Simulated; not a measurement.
# C2Mg4, PBE: a self-consistent calculation at fixed positions

Program: an electronic-structure code (development build), plane waves with its own PAW datasets. The cell is a known structure type with other elements put in, then strained and with its atoms displaced. It was generated, and needn't be a real material.

## Input

Lengths are in Å, energies in eV and positions fractional. Keys for the starting density, mixing and convergence are left out.

```yaml
crystal:
  lattice:
    - [1.419189, 2.445592, 0.004623]
    - [-1.408578, 2.439466, 0.005822]
    - [-0.004712, 0.023704, 11.102258]
  atoms:
    - { symbol: C, position: [0.34578, 0.306864, 0.247438] }
    - { symbol: C, position: [0.664294, 0.674427, 0.756693] }
    - { symbol: Mg, position: [0.328279, 0.325445, 0.623491] }
    - { symbol: Mg, position: [0.669884, 0.669669, 0.121919] }
    - { symbol: Mg, position: [0.322946, 0.33516, 0.874638] }
    - { symbol: Mg, position: [0.674247, 0.688435, 0.378191] }
kpoints:
  mp_grid: { grid: [7, 7, 2], shift: [0.0, 0.0, 0.0] }
magnetization:
  spin_polarized: false
scf:
  occupations: { method: fermi_dirac, width: 0.0377 }
  lower_state_search: "off"
hamiltonian:
  pseudopotentials: { kind: paw }
  xc: pbe
basis:
  ecutwfc: 420
```

## Result

- Free energy: -8191.1579 eV per cell, -1365.1930 eV per atom (its zero depends on the PAW datasets)
- Energy extrapolated to zero smearing: -8191.1542 eV per cell
- Valence electrons: 48
- k-points at the start of the run: 50
- Spin: not polarised

Electrons near each atom are the smooth valence density's integral over a sphere (radii in Å: C 1.06, Mg 1.40). The spheres may overlap, only waves up to 11 Å⁻¹ are summed, and the values aren't ionic charges.

| Atom | Electrons |
|---|---|
| C 1 | 3.68 |
| C 2 | 3.71 |
| Mg 3 | 9.43 |
| Mg 4 | 9.53 |
| Mg 5 | 9.65 |
| Mg 6 | 9.47 |

Long-wave Fourier components of the smooth valence density, as its integral over the cell times exp(-iG·r), in electrons:

| h k l | d, Å | Re | Im |
|---|---|---|---|
| 0 0 1 | 11.102 | 0.15 | 0.22 |
| 0 0 2 | 5.551 | -6.31 | 0.19 |
| 0 0 3 | 3.701 | -0.74 | -0.50 |
| 0 0 4 | 2.776 | -22.9 | -0.55 |
| 1 0 0 | 2.452 | -14.1 | -0.02 |
| 0 1 0 | 2.443 | -13.3 | 0.25 |
| 1 1 0 | 2.442 | -16.9 | 0.29 |
| 1 0 1 | 2.395 | 12.8 | 0.10 |
| 1 0 -1 | 2.393 | -12.8 | -0.19 |
| 1 1 1 | 2.388 | -11.0 | -0.10 |
| 0 1 1 | 2.387 | 11.8 | -0.76 |
| 0 1 -1 | 2.384 | -13.3 | 0.73 |
| 1 1 -1 | 2.383 | 12.2 | -0.71 |
| 1 0 2 | 2.244 | 1.27 | 0.59 |

This state isn't known to be the ground state.
